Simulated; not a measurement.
# Y4Te3Se, a composed functional: a self-consistent calculation at fixed positions

Program: an electronic-structure code (development build), plane waves with its own PAW datasets. The cell is a crystal's, with a point defect. It was generated, and needn't be a real material.

## Input

Lengths are in Å, energies in eV and positions fractional. Keys for the starting density, mixing and convergence are left out.

```yaml
crystal:
  lattice:
    - [-6.046599, -0.00779, 0.124631]
    - [-0.124631, 0.015563, 5.927865]
    - [3.093405, 5.938436, -3.010685]
  atoms:
    - { symbol: "Y", position: [0.006106, 0.99557, 0.993567] }
    - { symbol: "Y", position: [0.51716, 0.495575, 0.003881] }
    - { symbol: "Y", position: [0.755574, 0.254168, 0.503451] }
    - { symbol: "Y", position: [0.258745, 0.783802, 0.508433] }
    - { symbol: Te, position: [0.776729, 0.770114, 0.520356] }
    - { symbol: Te, position: [0.21227, 0.21697, 0.458828] }
    - { symbol: Se, position: [0.010155, 0.50424, 0.011905] }
    - { symbol: Te, position: [0.547787, 0.994449, 0.015459] }
kpoints:
  mp_grid: { grid: [4, 4, 3], shift: [0.5, 0.0, 0.0] }
magnetization:
  spin_polarized: false
scf:
  occupations: { method: fermi_dirac, width: 0.0126 }
  lower_state_search: "off"
hamiltonian:
  pseudopotentials: { kind: paw }
  xc: { exchange: pbe, correlation: lda }
basis:
  ecutwfc: 420
```

## Result

- Free energy: -42204.3633 eV per cell, -5275.5454 eV per atom (its zero depends on the PAW datasets)
- Energy extrapolated to zero smearing: -42204.3623 eV per cell
- Valence electrons: 108
- k-points at the start of the run: 24
- Spin: not polarised

Electrons near each atom are the smooth valence density's integral over a sphere (radii in Å: Y 1.40, Te 1.40, Se 1.40). The spheres may overlap, only waves up to 11 Å⁻¹ are summed, and the values aren't ionic charges.

| Atom | Electrons |
|---|---|
| Y 1 | 9.04 |
| Y 2 | 8.92 |
| Y 3 | 8.99 |
| Y 4 | 9.00 |
| Te 5 | 14.46 |
| Te 6 | 14.48 |
| Se 7 | 15.19 |
| Te 8 | 14.46 |

Long-wave Fourier components of the smooth valence density, as its integral over the cell times exp(-iG·r), in electrons:

| h k l | d, Å | Re | Im |
|---|---|---|---|
| 0 0 1 | 5.942 | 1.08 | -3.38 |
| 1 0 -1 | 5.392 | 0.66 | 2.90 |
| 1 0 0 | 5.380 | 6.55 | 3.83 |
| 0 1 0 | 5.313 | 5.25 | 0.83 |
| 0 1 -1 | 5.291 | -1.42 | 0.61 |
| 1 1 -1 | 4.321 | -1.07 | 3.58 |
| 1 -1 0 | 4.145 | -0.41 | 1.75 |
| 1 1 0 | 3.498 | -17.7 | -0.20 |
| 1 1 -2 | 3.492 | -19.5 | -0.64 |
| 1 -1 -1 | 3.409 | -18.8 | 3.57 |
| 1 -1 1 | 3.391 | -17.7 | 3.85 |
| 1 0 -2 | 3.317 | -2.10 | 2.13 |
| 1 0 1 | 3.309 | -5.46 | 2.39 |
| 0 1 1 | 3.301 | -9.85 | 0.38 |

This state isn't known to be the ground state.
